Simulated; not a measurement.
# ClLu, PBE: a self-consistent calculation at fixed positions

Program: an electronic-structure code (development build), plane waves with its own PAW datasets. The cell is a known structure type with other elements put in, then strained and with its atoms displaced. It was generated, and needn't be a real material.

## Input

Lengths are in Å, energies in eV and positions fractional. Keys for the starting density, mixing and convergence are left out.

```yaml
crystal:
  lattice:
    - [-0.064109, 2.797985, 2.81687]
    - [2.747245, 0.023041, 2.72972]
    - [2.777212, 2.740802, -0.006926]
  atoms:
    - { symbol: Cl, position: [0.493607, 0.515955, 0.496999] }
    - { symbol: Lu, position: [0.984319, 0.006875, 0.01074] }
kpoints:
  mp_grid: { grid: [6, 6, 6], shift: [0.0, 0.5, 0.5] }
magnetization:
  spin_polarized: false
scf:
  occupations: { method: fermi_dirac }
  lower_state_search: "off"
hamiltonian:
  pseudopotentials: { kind: paw }
  xc: pbe
basis:
  ecutwfc: 420
```

## Result

- Free energy: -15813.2854 eV per cell, -7906.6427 eV per atom (its zero depends on the PAW datasets)
- Energy extrapolated to zero smearing: -15813.2622 eV per cell
- Valence electrons: 32
- k-points at the start of the run: 108
- Spin: not polarised

Electrons near each atom are the smooth valence density's integral over a sphere (radii in Å: Cl 1.28, Lu 1.40). The spheres may overlap, only waves up to 11 Å⁻¹ are summed, and the values aren't ionic charges.

| Atom | Electrons |
|---|---|
| Cl 1 | 6.34 |
| Lu 2 | 22.91 |

Long-wave Fourier components of the smooth valence density, as its integral over the cell times exp(-iG·r), in electrons:

| h k l | d, Å | Re | Im |
|---|---|---|---|
| 1 0 0 | 3.286 | 14.1 | 1.63 |
| 0 0 1 | 3.196 | 14.0 | -1.28 |
| 1 1 1 | 3.187 | 14.0 | -0.06 |
| 0 1 0 | 3.151 | 14.0 | -0.39 |
| 0 1 1 | 2.793 | 19.4 | -2.07 |
| 1 1 0 | 2.775 | 19.3 | 0.73 |
| 1 0 1 | 2.757 | 19.3 | 0.68 |
| 1 0 -1 | 2.002 | 13.9 | 2.11 |
| 2 1 1 | 1.984 | 13.8 | 1.07 |
| 1 -1 0 | 1.974 | 13.6 | 1.94 |
| 1 1 2 | 1.951 | 13.5 | -1.00 |
| 1 2 1 | 1.936 | 13.4 | -0.85 |
| 0 1 -1 | 1.928 | 13.3 | 0.14 |
| 1 -1 -1 | 1.707 | 9.52 | 2.08 |

This state isn't known to be the ground state.
